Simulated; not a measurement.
# AgAsSe2, PBE with spin-orbit coupling: a self-consistent calculation at fixed positions

Program: an electronic-structure code (development build), plane waves with its own PAW datasets. The cell is strained, with displaced atoms. It was generated, and needn't be a real material.

## Input

Lengths are in Å, energies in eV and positions fractional. Keys for the starting density, mixing and convergence are left out.

```yaml
crystal:
  lattice:
    - [3.803794, -0.096843, -0.175122]
    - [-1.985766, 3.205799, 0.114657]
    - [-2.233667, 1.155157, 7.029385]
  atoms:
    - { symbol: Ag, position: [0.595832, 0.563586, 0.491741] }
    - { symbol: As, position: [0.93861, 0.94108, 0.987207] }
    - { symbol: Se, position: [0.309501, 0.786139, 0.804985] }
    - { symbol: Se, position: [0.681379, 0.251566, 0.239252] }
kpoints:
  mp_grid: { grid: [6, 6, 3], shift: [0.0, 0.5, 0.5] }
magnetization:
  noncollinear: true
  spin_orbit: true
scf:
  occupations: { method: fermi_dirac }
hamiltonian:
  pseudopotentials: { kind: paw_fr }
  xc: pbe
basis:
  ecutwfc: 420
```

## Result

- Free energy: -23386.5023 eV per cell, -5846.6256 eV per atom (its zero depends on the PAW datasets)
- Energy extrapolated to zero smearing: -23386.4842 eV per cell
- Valence electrons: 66
- k-points at the start of the run: 54
- Spin: spinor wavefunctions, with every site's spin moment under 0.01 μB

Electrons near each atom are the smooth valence density's integral over a sphere (radii in Å: Ag 1.40, As 1.40, Se 1.40). The spheres may overlap, only waves up to 11 Å⁻¹ are summed, and the values aren't ionic charges.

| Atom | Electrons |
|---|---|
| Ag 1 | 17.95 |
| As 2 | 14.21 |
| Se 3 | 15.26 |
| Se 4 | 15.05 |

Long-wave Fourier components of the smooth valence density, as the integral over the cell of the density times exp(-iG·r), in electrons:

| h k l | d, Å | Re | Im |
|---|---|---|---|
| 0 0 1 | 6.911 | 2.17 | -0.70 |
| 0 0 2 | 3.455 | 3.61 | 9.11 |
| 1 -1 -1 | 3.326 | -0.56 | 3.32 |
| 0 1 0 | 3.112 | -0.03 | 8.40 |
| 1 0 0 | 3.109 | -9.91 | 10.9 |
| 1 0 -1 | 3.098 | -1.50 | -8.43 |
| 1 -1 0 | 3.090 | 1.85 | -5.53 |
| 0 1 1 | 3.028 | 0.90 | 5.32 |
| 1 -1 -2 | 2.912 | 40.7 | 3.55 |
| 0 1 -1 | 2.679 | 39.3 | -2.02 |
| 1 0 1 | 2.630 | 34.0 | -3.71 |
| 1 0 -2 | 2.609 | 0.03 | 9.29 |
| 0 1 2 | 2.526 | -11.7 | 11.4 |
| 1 -1 1 | 2.492 | -11.1 | 2.37 |

This state isn't known to be the ground state.
